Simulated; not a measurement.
# Co6Ge6Tb, r2SCAN: a self-consistent calculation at fixed positions

Program: an electronic-structure code (development build), plane waves with its own PAW datasets. The cell is a known structure type with other elements put in, at an estimated volume. It was generated, and needn't be a real material.

## Input

Lengths are in Å, energies in eV and positions fractional. Keys for the starting density, mixing and convergence are left out.

```yaml
crystal:
  lattice:
    - [5.249768, 0.0, 0.0]
    - [-2.624884, 4.546437, 0.0]
    - [0.0, 0.0, 8.037928]
  atoms:
    - { symbol: Co, position: [0.5, 0.0, 0.2498] }
    - { symbol: Co, position: [0.5, 0.5, 0.2498] }
    - { symbol: Co, position: [0.0, 0.5, 0.2498] }
    - { symbol: Co, position: [0.0, 0.5, 0.7502] }
    - { symbol: Co, position: [0.5, 0.5, 0.7502] }
    - { symbol: Co, position: [0.5, 0.0, 0.7502] }
    - { symbol: Ge, position: [0.0, 0.0, 0.3343] }
    - { symbol: Ge, position: [0.0, 0.0, 0.6657] }
    - { symbol: Ge, position: [0.3333, 0.6667, 0.5] }
    - { symbol: Ge, position: [0.6666, 0.3333, 0.5] }
    - { symbol: Tb, position: [0.0, 0.0, 0.0] }
    - { symbol: Ge, position: [0.3333, 0.6667, 0.0] }
    - { symbol: Ge, position: [0.6666, 0.3333, 0.0] }
kpoints:
  mp_grid: { grid: [4, 4, 3], shift: [0.0, 0.0, 0.0] }
magnetization:
  spin_polarized: false
scf:
  occupations: { method: fermi_dirac, width: 0.0338 }
  lower_state_search: standard
hamiltonian:
  pseudopotentials: { kind: paw }
  xc: r2scan
basis:
  ecutwfc: 500
```

## Result

- Free energy: -66559.2481 eV per cell, -5119.9422 eV per atom (its zero depends on the PAW datasets)
- Energy extrapolated to zero smearing: -66559.2313 eV per cell
- Valence electrons: 205
- k-points at the start of the run: 26 (the crystal's symmetry wasn't imposed)
- Spin: not polarised

Electrons near each atom are the smooth valence density's integral over a sphere (radii in Å: Co 1.39, Ge 1.40, Tb 1.40). The spheres may overlap, only waves up to 11 Å⁻¹ are summed, and the values aren't ionic charges.

| Atom | Electrons |
|---|---|
| Co 1 | 16.79 |
| Co 2 | 16.79 |
| Co 3 | 16.79 |
| Co 4 | 16.79 |
| Co 5 | 16.79 |
| Co 6 | 16.79 |
| Ge 7 | 12.98 |
| Ge 8 | 12.98 |
| Ge 9 | 13.00 |
| Ge 10 | 13.00 |
| Tb 11 | 16.99 |
| Ge 12 | 13.15 |
| Ge 13 | 13.15 |

Long-wave Fourier components of the smooth valence density, as its integral over the cell times exp(-iG·r), in electrons:

| h k l | d, Å | Re | Im |
|---|---|---|---|
| 0 0 1 | 8.038 | 4.29 | 0.00 |
| 0 1 0 | 4.546 | -14.7 | 0.00 |
| 1 0 0 | 4.546 | -14.7 | -0.01 |
| 1 -1 0 | 4.546 | -14.7 | -0.01 |
| 0 0 2 | 4.019 | -38.1 | 0.00 |
| 0 1 1 | 3.957 | 2.62 | 0.00 |
| 0 1 -1 | 3.957 | 2.62 | 0.00 |
| 1 0 1 | 3.957 | 2.62 | 0.00 |
| 1 0 -1 | 3.957 | 2.62 | 0.00 |
| 1 -1 1 | 3.957 | 2.62 | 0.00 |
| 1 -1 -1 | 3.957 | 2.62 | 0.00 |
| 0 1 2 | 3.011 | 8.08 | 0.00 |
| 0 1 -2 | 3.011 | 8.08 | 0.00 |
| 1 0 2 | 3.011 | 8.06 | -0.01 |

This state isn't known to be the ground state.
